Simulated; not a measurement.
# Na2TeC2, a composed functional: a self-consistent calculation at fixed positions

Program: an electronic-structure code (development build), plane waves with its own PAW datasets. The cell is disordered. It was generated, and needn't be a real material.

## Input

Lengths are in Å, energies in eV and positions fractional. Keys for the starting density, mixing and convergence are left out.

```yaml
crystal:
  lattice:
    - [5.600503, 0.009695, 0.753969]
    - [0.951116, 3.879684, -0.284531]
    - [0.114317, 0.281376, 4.699264]
  atoms:
    - { symbol: Na, position: [0.026881, 0.577484, 0.7952] }
    - { symbol: Na, position: [0.89204, 0.124391, 0.319844] }
    - { symbol: Te, position: [0.490027, 0.761465, 0.511938] }
    - { symbol: C, position: [0.242521, 0.474524, 0.253521] }
    - { symbol: C, position: [0.362236, 0.00818, 0.032558] }
kpoints:
  mp_grid: { grid: [4, 5, 4], shift: [0.0, 0.0, 0.5] }
magnetization:
  spin_polarized: false
scf:
  occupations: { method: fermi_dirac, width: 0.0112 }
  lower_state_search: "off"
hamiltonian:
  pseudopotentials: { kind: paw }
  xc:
    exchange: { pbe: { weight: 1.0, kappa: 0.835, mu: 0.1641 } }
    correlation: pbesol
basis:
  ecutwfc: 420
```

## Result

- Free energy: -10393.4595 eV per cell, -2078.6919 eV per atom (its zero depends on the PAW datasets)
- Energy extrapolated to zero smearing: -10393.4589 eV per cell
- Valence electrons: 42
- k-points at the start of the run: 40
- Spin: not polarised

Electrons near each atom are the smooth valence density's integral over a sphere (radii in Å: Na 1.40, Te 1.40, C 1.06). The spheres may overlap, only waves up to 11 Å⁻¹ are summed, and the values aren't ionic charges.

| Atom | Electrons |
|---|---|
| Na 1 | 8.29 |
| Na 2 | 8.33 |
| Te 3 | 14.02 |
| C 4 | 3.22 |
| C 5 | 3.17 |

Long-wave Fourier components of the smooth valence density, as its integral over the cell times exp(-iG·r), in electrons:

| h k l | d, Å | Re | Im |
|---|---|---|---|
| 1 0 0 | 5.429 | -1.35 | -3.26 |
| 0 0 1 | 4.646 | -10.5 | -2.58 |
| 0 1 0 | 3.896 | -0.50 | 9.06 |
| 1 0 1 | 3.854 | 11.1 | -2.69 |
| 1 1 0 | 3.582 | -1.14 | -6.38 |
| 1 0 -1 | 3.276 | 5.71 | -4.32 |
| 0 1 -1 | 3.053 | 6.38 | 1.49 |
| 1 1 1 | 2.933 | -7.47 | -1.22 |
| 0 1 1 | 2.921 | -10.2 | -14.4 |
| 1 -1 0 | 2.866 | -7.81 | 13.7 |
| 1 1 -1 | 2.750 | -3.29 | 18.4 |
| 2 0 0 | 2.715 | 13.6 | 6.53 |
| 1 -1 1 | 2.581 | 6.46 | -18.9 |
| 2 0 1 | 2.531 | 0.49 | 4.20 |

This state isn't known to be the ground state.
